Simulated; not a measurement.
# Ti5Se8Tl, r2SCAN: a self-consistent calculation at fixed positions

Program: an electronic-structure code (development build), plane waves with its own PAW datasets. The cell is strained, with displaced atoms. It was generated, and needn't be a real material.

## Input

Lengths are in Å, energies in eV and positions fractional. Keys for the starting density, mixing and convergence are left out.

```yaml
crystal:
  lattice:
    - [-0.101977, 3.66054, 0.011864]
    - [8.993918, -2.097391, -0.009914]
    - [2.121791, -0.092503, -8.657595]
  atoms:
    - { symbol: Ti, position: [0.165865, 0.309289, 0.51316] }
    - { symbol: Ti, position: [0.842778, 0.689584, 0.504056] }
    - { symbol: Ti, position: [0.758969, 0.57456, 0.854179] }
    - { symbol: Ti, position: [0.213485, 0.413688, 0.158068] }
    - { symbol: Se, position: [0.666608, 0.340924, 0.004959] }
    - { symbol: Se, position: [0.347757, 0.677651, 0.993625] }
    - { symbol: Se, position: [0.92643, 0.856568, 0.680506] }
    - { symbol: Se, position: [0.061768, 0.150474, 0.316534] }
    - { symbol: Ti, position: [0.502452, 0.99839, 0.507568] }
    - { symbol: Se, position: [0.238303, 0.530983, 0.656237] }
    - { symbol: Se, position: [0.747051, 0.484484, 0.331511] }
    - { symbol: Se, position: [0.567937, 0.177289, 0.689246] }
    - { symbol: Se, position: [0.430122, 0.830399, 0.301258] }
    - { symbol: Tl, position: [0.968273, 0.986151, 0.006454] }
kpoints:
  mp_grid: { grid: [5, 2, 2], shift: [0.5, 0.5, 0.0] }
magnetization:
  spin_polarized: false
scf:
  occupations: { method: gaussian, width: 0.01 }
  lower_state_search: "off"
hamiltonian:
  pseudopotentials: { kind: paw }
  xc: r2scan
basis:
  ecutwfc: 500
```

## Result

- Free energy: -67821.7770 eV per cell, -4844.4126 eV per atom (its zero depends on the PAW datasets)
- Energy extrapolated to zero smearing: -67821.7769 eV per cell
- Valence electrons: 201
- k-points at the start of the run: 10
- Spin: not polarised

Electrons near each atom are the smooth valence density's integral over a sphere (radii in Å: Ti 1.40, Se 1.40, Tl 1.40). The spheres may overlap, only waves up to 11 Å⁻¹ are summed, and the values aren't ionic charges.

| Atom | Electrons |
|---|---|
| Ti 1 | 10.97 |
| Ti 2 | 11.03 |
| Ti 3 | 11.26 |
| Ti 4 | 11.20 |
| Se 5 | 15.41 |
| Se 6 | 15.24 |
| Se 7 | 15.31 |
| Se 8 | 15.27 |
| Ti 9 | 10.95 |
| Se 10 | 15.35 |
| Se 11 | 15.26 |
| Se 12 | 15.20 |
| Se 13 | 15.10 |
| Tl 14 | 11.15 |

Long-wave Fourier components of the smooth valence density, as the integral over the cell of the density times exp(-iG·r), in electrons:

| h k l | d, Å | Re | Im |
|---|---|---|---|
| 0 1 0 | 8.675 | -17.2 | 1.99 |
| 0 0 1 | 8.656 | -17.2 | -0.17 |
| 0 1 1 | 7.019 | -23.0 | 1.73 |
| 0 1 -1 | 5.508 | -4.60 | 1.29 |
| 0 2 0 | 4.338 | 3.83 | 2.59 |
| 0 0 2 | 4.328 | 7.44 | -5.26 |
| 0 2 1 | 4.311 | 17.3 | 3.55 |
| 0 1 2 | 4.304 | -10.5 | 0.45 |
| 1 -1 0 | 3.617 | 2.08 | 1.24 |
| 0 2 -1 | 3.554 | -15.0 | 5.04 |
| 0 1 -2 | 3.550 | 1.67 | 3.30 |
| 1 0 0 | 3.539 | -1.62 | 2.98 |
| 0 2 2 | 3.510 | 6.98 | 2.15 |
| 1 -1 -1 | 3.406 | -16.6 | 0.56 |

This state isn't known to be the ground state.
